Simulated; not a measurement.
# Eu2Ga4As4, LDA: a self-consistent calculation at fixed positions

Program: an electronic-structure code (development build), plane waves with its own PAW datasets. The cell is a known structure type with other elements put in, at an estimated volume. It was generated, and needn't be a real material.

## Input

Lengths are in Å, energies in eV and positions fractional. Keys for the starting density, mixing and convergence are left out.

```yaml
crystal:
  lattice:
    - [0.0, 4.1493574, 0.0]
    - [4.1493574, 0.0, 0.0]
    - [4.14935841, 4.14935841, -12.15764953]
  atoms:
    - { symbol: Eu, position: [0.0, 0.0, 0.0], spin: 7.0 }
    - { symbol: Eu, position: [0.0, 0.0, 0.5], spin: 7.0 }
    - { symbol: Ga, position: [0.75, 0.25, 0.25], spin: 0.0 }
    - { symbol: Ga, position: [0.75, 0.25, 0.75], spin: 0.0 }
    - { symbol: Ga, position: [0.25, 0.75, 0.25], spin: 0.0 }
    - { symbol: Ga, position: [0.25, 0.75, 0.75], spin: 0.0 }
    - { symbol: As, position: [0.36109, 0.36109, 0.13891], spin: 0.0 }
    - { symbol: As, position: [0.36109, 0.36109, 0.63891], spin: 0.0 }
    - { symbol: As, position: [0.63891, 0.63891, 0.36109], spin: 0.0 }
    - { symbol: As, position: [0.63891, 0.63891, 0.86109], spin: 0.0 }
kpoints:
  mp_grid: { grid: [5, 5, 2], shift: [0.5, 0.5, 0.5] }
magnetization:
  spin_polarized: true
scf:
  occupations: { method: fermi_dirac, width: 0.1065 }
  lower_state_search: "off"
hamiltonian:
  pseudopotentials: { kind: paw }
  xc: lda
basis:
  ecutwfc: 420
```

## Result

- Free energy: -51056.8208 eV per cell, -5105.6821 eV per atom (its zero depends on the PAW datasets)
- Energy extrapolated to zero smearing: -51056.7126 eV per cell
- Valence electrons: 146
- k-points at the start of the run: 15
- Spin: collinear
- Total spin moment of the cell: about 14.5 μB

Electrons near each atom are the smooth valence density's integral over a sphere (radii in Å: Eu 1.40, Ga 1.40, As 1.40). The spheres may overlap, only waves up to 11 Å⁻¹ are summed, and the values aren't ionic charges. The spin moments are the program's own, from other spheres that don't overlap.

| Atom | Electrons | Spin moment, μB |
|---|---|---|
| Eu 1 | 14.75 | 6.93 |
| Eu 2 | 14.75 | 6.93 |
| Ga 3 | 12.34 | 0.01 |
| Ga 4 | 12.34 | 0.01 |
| Ga 5 | 12.34 | 0.01 |
| Ga 6 | 12.34 | 0.01 |
| As 7 | 14.32 | 0.00 |
| As 8 | 14.32 | 0.00 |
| As 9 | 14.32 | 0.00 |
| As 10 | 14.32 | 0.00 |

Long-wave Fourier components of the smooth valence density, as the integral over the cell of the density times exp(-iG·r), in electrons:

| h k l | d, Å | Re | Im |
|---|---|---|---|
| 0 0 2 | 6.079 | -27.4 | 0.00 |
| 1 0 2 | 3.927 | -6.50 | 0.00 |
| 0 1 0 | 3.927 | -6.50 | 0.00 |
| 1 0 0 | 3.927 | -6.50 | 0.00 |
| 0 1 2 | 3.927 | -6.50 | 0.00 |
| 0 0 4 | 3.039 | 18.1 | 0.00 |
| 1 -1 0 | 2.934 | 22.9 | 0.00 |
| 1 1 2 | 2.934 | 22.9 | 0.00 |
| 0 1 -2 | 2.899 | 53.0 | 0.00 |
| 1 0 4 | 2.899 | 53.0 | 0.00 |
| 1 0 -2 | 2.899 | 53.0 | 0.00 |
| 0 1 4 | 2.899 | 53.0 | 0.00 |
| 1 -1 2 | 2.642 | 44.7 | 0.00 |
| 1 -1 -2 | 2.642 | 44.7 | 0.00 |

This state isn't known to be the ground state.
